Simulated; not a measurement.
# Rb2Sr2S2, Hartree-Fock: a self-consistent calculation at fixed positions

Program: an electronic-structure code (development build), plane waves with its own PAW datasets. The cell is a known structure type with other elements put in, at an estimated volume. It was generated, and needn't be a real material.

## Input

Lengths are in Å, energies in eV and positions fractional. Keys for the starting density, mixing and convergence are left out.

```yaml
crystal:
  lattice:
    - [3.466326, 4.239057, 0.0]
    - [3.466326, -4.239057, 0.0]
    - [0.0, 0.0, -6.88775]
  atoms:
    - { symbol: Rb, position: [0.3753, 0.6247, 0.75] }
    - { symbol: Rb, position: [0.6247, 0.3753, 0.25] }
    - { symbol: Sr, position: [0.0, 0.0, 0.0] }
    - { symbol: Sr, position: [0.0, 0.0, 0.5] }
    - { symbol: S, position: [0.8, 0.2, 0.75] }
    - { symbol: S, position: [0.2, 0.8, 0.25] }
kpoints:
  mp_grid: { grid: [2, 2, 2], shift: [0, 0, 0] }
magnetization:
  spin_polarized: false
scf:
  occupations: { method: gaussian, width: 0.0326 }
hamiltonian:
  pseudopotentials: { kind: paw }
  xc: hf
basis:
  ecutwfc: 420
```

## Result

The hybrid ran on the mesh above. Its free energy and density were then corrected to a 4×4×3 mesh, by adding the change that a PBE run showed between the two meshes.

- Free energy: -15235.6056 eV per cell, -2539.2676 eV per atom (its zero depends on the PAW datasets)
- Valence electrons: 50
- k-points at the start of the run: 6
- Spin: not polarised

Electrons near each atom are the smooth valence density's integral over a sphere (radii in Å: Rb 1.40, Sr 1.40, S 1.32). The spheres may overlap, only waves up to 11 Å⁻¹ are summed, and the values aren't ionic charges.

| Atom | Electrons |
|---|---|
| Rb 1 | 7.47 |
| Rb 2 | 7.47 |
| Sr 3 | 8.33 |
| Sr 4 | 8.33 |
| S 5 | 5.60 |
| S 6 | 5.60 |

Long-wave Fourier components of the smooth valence density, as its integral over the cell times exp(-iG·r), in electrons:

| h k l | d, Å | Re | Im |
|---|---|---|---|
| 0 1 0 | 5.367 | 8.48 | 0.00 |
| 1 0 0 | 5.367 | 8.48 | 0.00 |
| 1 -1 0 | 4.239 | 5.82 | 0.00 |
| 1 -1 1 | 3.610 | -14.5 | 0.00 |
| 1 -1 -1 | 3.610 | 14.5 | 0.00 |
| 1 1 0 | 3.466 | 27.6 | 0.00 |
| 0 0 2 | 3.444 | -6.17 | 0.00 |
| 0 1 2 | 2.898 | 12.8 | 0.00 |
| 0 1 -2 | 2.898 | 12.8 | 0.00 |
| 1 0 2 | 2.898 | 12.8 | 0.00 |
| 1 0 -2 | 2.898 | 12.8 | 0.00 |
| 0 2 0 | 2.683 | 4.75 | 0.00 |
| 2 0 0 | 2.683 | 4.75 | 0.00 |
| 1 -1 2 | 2.673 | 11.1 | 0.00 |

This state isn't known to be the ground state.
